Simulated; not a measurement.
# Nd2Tl2, r2SCAN: a self-consistent calculation at fixed positions

Program: an electronic-structure code (development build), plane waves with its own PAW datasets. The cell is a known structure type with other elements put in, at an estimated volume. It was generated, and needn't be a real material.

## Input

Lengths are in Å, energies in eV and positions fractional. Keys for the starting density, mixing and convergence are left out.

```yaml
crystal:
  lattice:
    - [5.07374, 0.0, 0.0]
    - [0.0, 5.07374, 0.0]
    - [0.0, 0.0, 4.336307]
  atoms:
    - { symbol: Nd, position: [0.5, 0.5, 0.0] }
    - { symbol: Tl, position: [0.0, 0.5, 0.5] }
    - { symbol: Tl, position: [0.5, 0.0, 0.5] }
    - { symbol: Nd, position: [0.0, 0.0, 0.0] }
kpoints:
  mp_grid: { grid: [4, 4, 4], shift: [0.0, 0.0, 0.5] }
magnetization:
  spin_polarized: false
scf:
  occupations: { method: cold, width: 0.075 }
hamiltonian:
  pseudopotentials: { kind: paw }
  xc: r2scan
basis:
  ecutwfc: 500
```

## Result

- Free energy: -37603.3900 eV per cell, -9400.8475 eV per atom (its zero depends on the PAW datasets)
- Energy extrapolated to zero smearing: -37603.3831 eV per cell
- Valence electrons: 54
- k-points at the start of the run: 32 (the crystal's symmetry wasn't imposed)
- Spin: not polarised

Electrons near each atom are the smooth valence density's integral over a sphere (radii in Å: Nd 1.40, Tl 1.40). The spheres may overlap, only waves up to 11 Å⁻¹ are summed, and the values aren't ionic charges.

| Atom | Electrons |
|---|---|
| Nd 1 | 11.54 |
| Tl 2 | 11.44 |
| Tl 3 | 11.44 |
| Nd 4 | 11.54 |

Long-wave Fourier components of the smooth valence density, as the integral over the cell of the density times exp(-iG·r), in electrons:

| h k l | d, Å | Re | Im |
|---|---|---|---|
| 0 0 1 | 4.336 | -0.23 | 0.00 |
| 1 1 0 | 3.588 | -0.71 | 0.00 |
| 1 -1 0 | 3.588 | -0.71 | 0.00 |
| 1 1 1 | 2.764 | 24.2 | 0.00 |
| 1 1 -1 | 2.764 | 24.2 | 0.00 |
| 1 -1 1 | 2.764 | 24.2 | 0.00 |
| 1 -1 -1 | 2.764 | 24.2 | 0.00 |
| 0 2 0 | 2.537 | 21.6 | 0.00 |
| 2 0 0 | 2.537 | 21.6 | 0.00 |
| 0 2 1 | 2.190 | -0.74 | 0.00 |
| 0 2 -1 | 2.190 | -0.74 | 0.00 |
| 2 0 1 | 2.190 | -0.77 | 0.00 |
| 2 0 -1 | 2.190 | -0.70 | 0.00 |
| 0 0 2 | 2.168 | 16.3 | 0.00 |

This state isn't known to be the ground state. Spin polarisation was switched off, and a magnetic state may lie much lower.
